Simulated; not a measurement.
# Mo2K4O8, PBE: a self-consistent calculation at fixed positions

Program: an electronic-structure code (development build), plane waves with its own PAW datasets. The cell is strained, with displaced atoms. It was generated, and needn't be a real material.

## Input

Lengths are in Å, energies in eV and positions fractional. Keys for the starting density, mixing and convergence are left out.

```yaml
crystal:
  lattice:
    - [-0.043808, 6.145366, -0.061075]
    - [6.323059, -3.117161, 0.108792]
    - [3.255019, 0.044613, -6.931024]
  atoms:
    - { symbol: Mo, position: [0.1728, 0.350071, 0.780704] }
    - { symbol: Mo, position: [0.821858, 0.637564, 0.233131] }
    - { symbol: K, position: [0.841254, 0.684453, 0.745142] }
    - { symbol: K, position: [0.147838, 0.293662, 0.252508] }
    - { symbol: K, position: [0.508423, 0.010338, 0.76812] }
    - { symbol: K, position: [0.488195, 0.975065, 0.240057] }
    - { symbol: O, position: [0.309985, 0.658613, 0.625181] }
    - { symbol: O, position: [0.649577, 0.317836, 0.382676] }
    - { symbol: O, position: [0.082378, 0.180286, 0.637295] }
    - { symbol: O, position: [0.912684, 0.820906, 0.372131] }
    - { symbol: O, position: [0.390477, 0.29457, 0.922556] }
    - { symbol: O, position: [0.102731, 0.71555, 0.074902] }
    - { symbol: O, position: [0.619229, 0.717144, 0.07068] }
    - { symbol: O, position: [0.907231, 0.290743, 0.913556] }
kpoints:
  mp_grid: { grid: [4, 3, 3], shift: [0.0, 0.5, 0.0] }
magnetization:
  spin_polarized: false
scf:
  occupations: { method: fermi_dirac }
  lower_state_search: "off"
hamiltonian:
  pseudopotentials: { kind: paw }
  xc: pbe
basis:
  ecutwfc: 420
```

## Result

- Free energy: -20612.1139 eV per cell, -1472.2938 eV per atom (its zero depends on the PAW datasets)
- Energy extrapolated to zero smearing: -20612.1139 eV per cell
- Valence electrons: 112
- k-points at the start of the run: 19
- Spin: not polarised

Electrons near each atom are the smooth valence density's integral over a sphere (radii in Å: Mo 1.40, K 1.40, O 0.95). The spheres may overlap, only waves up to 11 Å⁻¹ are summed, and the values aren't ionic charges.

| Atom | Electrons |
|---|---|
| Mo 1 | 14.28 |
| Mo 2 | 13.55 |
| K 3 | 7.85 |
| K 4 | 7.84 |
| K 5 | 7.83 |
| K 6 | 7.83 |
| O 7 | 5.66 |
| O 8 | 5.62 |
| O 9 | 5.66 |
| O 10 | 5.62 |
| O 11 | 5.67 |
| O 12 | 5.64 |
| O 13 | 5.59 |
| O 14 | 5.78 |

Long-wave Fourier components of the smooth valence density, as its integral over the cell times exp(-iG·r), in electrons:

| h k l | d, Å | Re | Im |
|---|---|---|---|
| 0 0 1 | 6.970 | 8.91 | 0.89 |
| 0 1 1 | 5.748 | 11.6 | -1.34 |
| 0 1 0 | 5.736 | -10.3 | -0.49 |
| 1 -1 0 | 5.464 | 7.44 | 0.03 |
| 1 0 0 | 5.369 | 8.81 | -0.32 |
| 1 0 1 | 4.767 | 15.1 | 0.23 |
| 1 -1 -1 | 4.734 | 17.5 | 1.72 |
| 1 -1 1 | 3.968 | -18.2 | 0.83 |
| 1 0 -1 | 3.877 | -17.7 | -1.67 |
| 0 1 2 | 3.745 | 20.6 | 0.95 |
| 0 1 -1 | 3.735 | -18.1 | 0.85 |
| 0 0 2 | 3.485 | -28.3 | 2.44 |
| 1 -2 -1 | 3.460 | -11.4 | 1.39 |
| 1 1 1 | 3.424 | -10.9 | -1.56 |

This state isn't known to be the ground state.
